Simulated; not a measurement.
# Cl2Ba2O2Pd, PBE: a self-consistent calculation at fixed positions

Program: an electronic-structure code (development build), plane waves with its own PAW datasets. The cell is a known structure type with other elements put in, then strained and with its atoms displaced. It was generated, and needn't be a real material.

## Input

Lengths are in Å, energies in eV and positions fractional. Keys for the starting density, mixing and convergence are left out.

```yaml
crystal:
  lattice:
    - [0.003384, 4.446736, 0.002356]
    - [4.456806, 0.003384, -0.004989]
    - [2.238559, 2.221063, -7.596593]
  atoms:
    - { symbol: Cl, position: [0.726556, 0.291136, 0.487468] }
    - { symbol: Cl, position: [0.283661, 0.817094, 0.485913] }
    - { symbol: Ba, position: [0.354908, 0.337632, 0.263931] }
    - { symbol: Ba, position: [0.627637, 0.62525, 0.704935] }
    - { symbol: O, position: [0.509035, 0.997205, 0.976882] }
    - { symbol: O, position: [0.955669, 0.461958, 0.028613] }
    - { symbol: Pd, position: [0.989704, 0.978918, 0.959906] }
kpoints:
  mp_grid: { grid: [4, 4, 3], shift: [0.5, 0.0, 0.5] }
magnetization:
  spin_polarized: false
scf:
  occupations: { method: fermi_dirac }
  lower_state_search: "off"
hamiltonian:
  pseudopotentials: { kind: paw }
  xc: pbe
basis:
  ecutwfc: 420
```

## Result

- Free energy: -22170.5689 eV per cell, -3167.2241 eV per atom (its zero depends on the PAW datasets)
- Energy extrapolated to zero smearing: -22170.5265 eV per cell
- Valence electrons: 64
- k-points at the start of the run: 24
- Spin: not polarised

Electrons near each atom are the smooth valence density's integral over a sphere (radii in Å: Cl 1.28, Ba 1.40, O 0.95, Pd 1.40). The spheres may overlap, only waves up to 11 Å⁻¹ are summed, and the values aren't ionic charges.

| Atom | Electrons |
|---|---|
| Cl 1 | 6.44 |
| Cl 2 | 6.47 |
| Ba 3 | 7.51 |
| Ba 4 | 7.49 |
| O 5 | 5.48 |
| O 6 | 5.46 |
| Pd 7 | 17.00 |

Long-wave Fourier components of the smooth valence density, as its integral over the cell times exp(-iG·r), in electrons:

| h k l | d, Å | Re | Im |
|---|---|---|---|
| 0 0 1 | 7.595 | 12.1 | 2.61 |
| 0 1 1 | 4.279 | 5.10 | 4.60 |
| 0 1 0 | 4.274 | 8.09 | -0.43 |
| 1 0 0 | 4.269 | 4.82 | 2.33 |
| 1 0 1 | 4.266 | 8.32 | 3.52 |
| 0 0 2 | 3.798 | 21.6 | 5.92 |
| 0 1 2 | 3.349 | 17.2 | 11.6 |
| 1 0 -1 | 3.343 | 20.5 | 0.25 |
| 0 1 -1 | 3.342 | 19.5 | -3.71 |
| 1 0 2 | 3.340 | 16.3 | 6.87 |
| 1 1 1 | 3.150 | 2.06 | 7.36 |
| 1 -1 0 | 3.146 | 3.04 | -3.44 |
| 1 1 2 | 2.911 | 5.45 | 3.74 |
| 1 1 0 | 2.909 | 7.85 | -2.45 |

This state isn't known to be the ground state.
